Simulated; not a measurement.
# Y2P2O8N, a composed functional: a self-consistent calculation at fixed positions

Program: an electronic-structure code (development build), plane waves with its own PAW datasets. The cell is a crystal's, with a point defect. It was generated, and needn't be a real material.

## Input

Lengths are in Å, energies in eV and positions fractional. Keys for the starting density, mixing and convergence are left out.

```yaml
crystal:
  lattice:
    - [-3.368545, 3.381023, 2.968035]
    - [3.38885, -3.386051, 2.997006]
    - [3.38755, 3.405056, -2.973785]
  atoms:
    - { symbol: "Y", position: [0.872239, 0.119851, 0.747192] }
    - { symbol: "Y", position: [0.118902, 0.859937, 0.240013] }
    - { symbol: P, position: [0.617246, 0.367472, 0.249506] }
    - { symbol: P, position: [0.37633, 0.627704, 0.758085] }
    - { symbol: O, position: [0.632998, 0.212385, 0.42641] }
    - { symbol: O, position: [0.214906, 0.294169, 0.571439] }
    - { symbol: O, position: [0.293424, 0.221095, 0.078783] }
    - { symbol: O, position: [0.21477, 0.632998, 0.922312] }
    - { symbol: O, position: [0.357114, 0.783807, 0.569613] }
    - { symbol: O, position: [0.788195, 0.36545, 0.08328] }
    - { symbol: O, position: [0.705062, 0.785486, 0.92236] }
    - { symbol: O, position: [0.784098, 0.711521, 0.418629] }
    - { symbol: "N", position: [0.687369, 0.994762, 0.187574] }
kpoints:
  mp_grid: { grid: [4, 4, 4], shift: [0.0, 0.0, 0.0] }
magnetization:
  spin_polarized: false
scf:
  occupations: { method: fermi_dirac, width: 0.1131 }
  lower_state_search: "off"
hamiltonian:
  pseudopotentials: { kind: paw }
  xc: { exchange: r2scan, correlation: pbe }
total_charge: -1
basis:
  ecutwfc: 500
```

## Result

- Free energy: -14168.1932 eV per cell, -1089.8610 eV per atom (its zero depends on the PAW datasets)
- Energy extrapolated to zero smearing: -14168.1931 eV per cell
- Valence electrons: 86
- k-points at the start of the run: 36
- Spin: not polarised

Electrons near each atom are the smooth valence density's integral over a sphere (radii in Å: Y 1.40, P 1.39, O 0.95, N 1.02). The spheres may overlap, only waves up to 11 Å⁻¹ are summed, and the values aren't ionic charges.

| Atom | Electrons |
|---|---|
| Y 1 | 9.03 |
| Y 2 | 9.06 |
| P 3 | 10.42 |
| P 4 | 10.51 |
| O 5 | 6.08 |
| O 6 | 6.02 |
| O 7 | 6.08 |
| O 8 | 6.12 |
| O 9 | 6.00 |
| O 10 | 6.06 |
| O 11 | 6.13 |
| O 12 | 6.01 |
| N 13 | 4.91 |

Long-wave Fourier components of the smooth valence density, as its integral over the cell times exp(-iG·r), in electrons:

| h k l | d, Å | Re | Im |
|---|---|---|---|
| 0 0 1 | 4.809 | 1.81 | -4.80 |
| 1 -1 0 | 4.782 | -1.81 | 4.62 |
| 0 1 0 | 4.493 | 5.21 | 0.70 |
| 0 1 -1 | 4.484 | -0.60 | 3.87 |
| 1 0 0 | 4.476 | -0.23 | 3.94 |
| 1 0 -1 | 4.462 | -2.63 | -0.04 |
| 1 -1 1 | 3.393 | -21.2 | 2.54 |
| 1 -1 -1 | 3.388 | 20.1 | -0.31 |
| 1 1 -1 | 2.982 | -3.51 | -0.55 |
| 0 1 1 | 2.713 | -3.52 | -2.25 |
| 1 0 1 | 2.711 | 7.15 | 1.91 |
| 0 1 -2 | 2.707 | 3.11 | 1.94 |
| 1 -2 0 | 2.705 | 3.54 | 3.72 |
| 1 -2 1 | 2.704 | 7.67 | 2.46 |

This state isn't known to be the ground state.
